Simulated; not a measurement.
# NiLa2Ga8, PBE: a self-consistent calculation at fixed positions

Program: an electronic-structure code (development build), plane waves with its own PAW datasets. The cell is a known structure type with other elements put in, at an estimated volume. It was generated, and needn't be a real material.

## Input

Lengths are in Å, energies in eV and positions fractional. Keys for the starting density, mixing and convergence are left out.

```yaml
crystal:
  lattice:
    - [4.315187, 0.0, 0.0]
    - [0.0, 4.315187, 0.0]
    - [0.0, 0.0, 11.28954]
  atoms:
    - { symbol: Ni, position: [0.0, 0.0, 0.5] }
    - { symbol: La, position: [0.0, 0.0, 0.80526] }
    - { symbol: La, position: [0.0, 0.0, 0.19474] }
    - { symbol: Ga, position: [0.5, 0.0, 0.0] }
    - { symbol: Ga, position: [0.0, 0.5, 0.0] }
    - { symbol: Ga, position: [0.0, 0.5, 0.61836] }
    - { symbol: Ga, position: [0.5, 0.0, 0.61836] }
    - { symbol: Ga, position: [0.0, 0.5, 0.38164] }
    - { symbol: Ga, position: [0.5, 0.0, 0.38164] }
    - { symbol: Ga, position: [0.5, 0.5, 0.80366] }
    - { symbol: Ga, position: [0.5, 0.5, 0.19634] }
kpoints:
  mp_grid: { grid: [4, 4, 2], shift: [0.0, 0.0, 0.5] }
magnetization:
  spin_polarized: false
scf:
  occupations: { method: fermi_dirac, width: 0.0738 }
  lower_state_search: "off"
hamiltonian:
  pseudopotentials: { kind: paw }
  xc: pbe
basis:
  ecutwfc: 420
```

## Result

- Free energy: -48608.8565 eV per cell, -4418.9870 eV per atom (its zero depends on the PAW datasets)
- Energy extrapolated to zero smearing: -48608.8160 eV per cell
- Valence electrons: 144
- k-points at the start of the run: 6
- Spin: not polarised

Electrons near each atom are the smooth valence density's integral over a sphere (radii in Å: Ni 1.38, La 1.40, Ga 1.40). The spheres may overlap, only waves up to 11 Å⁻¹ are summed, and the values aren't ionic charges.

| Atom | Electrons |
|---|---|
| Ni 1 | 17.81 |
| La 2 | 8.37 |
| La 3 | 8.37 |
| Ga 4 | 11.92 |
| Ga 5 | 11.92 |
| Ga 6 | 12.03 |
| Ga 7 | 12.03 |
| Ga 8 | 12.03 |
| Ga 9 | 12.03 |
| Ga 10 | 11.92 |
| Ga 11 | 11.92 |

Long-wave Fourier components of the smooth valence density, as its integral over the cell times exp(-iG·r), in electrons:

| h k l | d, Å | Re | Im |
|---|---|---|---|
| 0 0 1 | 11.290 | -14.2 | 0.00 |
| 0 0 2 | 5.645 | 12.9 | 0.00 |
| 0 1 0 | 4.315 | 7.39 | 0.00 |
| 1 0 0 | 4.315 | 7.39 | 0.00 |
| 0 1 1 | 4.031 | -18.1 | 0.00 |
| 0 1 -1 | 4.031 | -18.1 | 0.00 |
| 1 0 1 | 4.031 | -18.1 | 0.00 |
| 1 0 -1 | 4.031 | -18.1 | 0.00 |
| 0 0 3 | 3.763 | 3.22 | 0.00 |
| 0 1 2 | 3.428 | 22.1 | 0.00 |
| 0 1 -2 | 3.428 | 22.1 | 0.00 |
| 1 0 2 | 3.428 | 22.1 | 0.00 |
| 1 0 -2 | 3.428 | 22.1 | 0.00 |
| 1 1 0 | 3.051 | -14.8 | 0.00 |

This state isn't known to be the ground state.
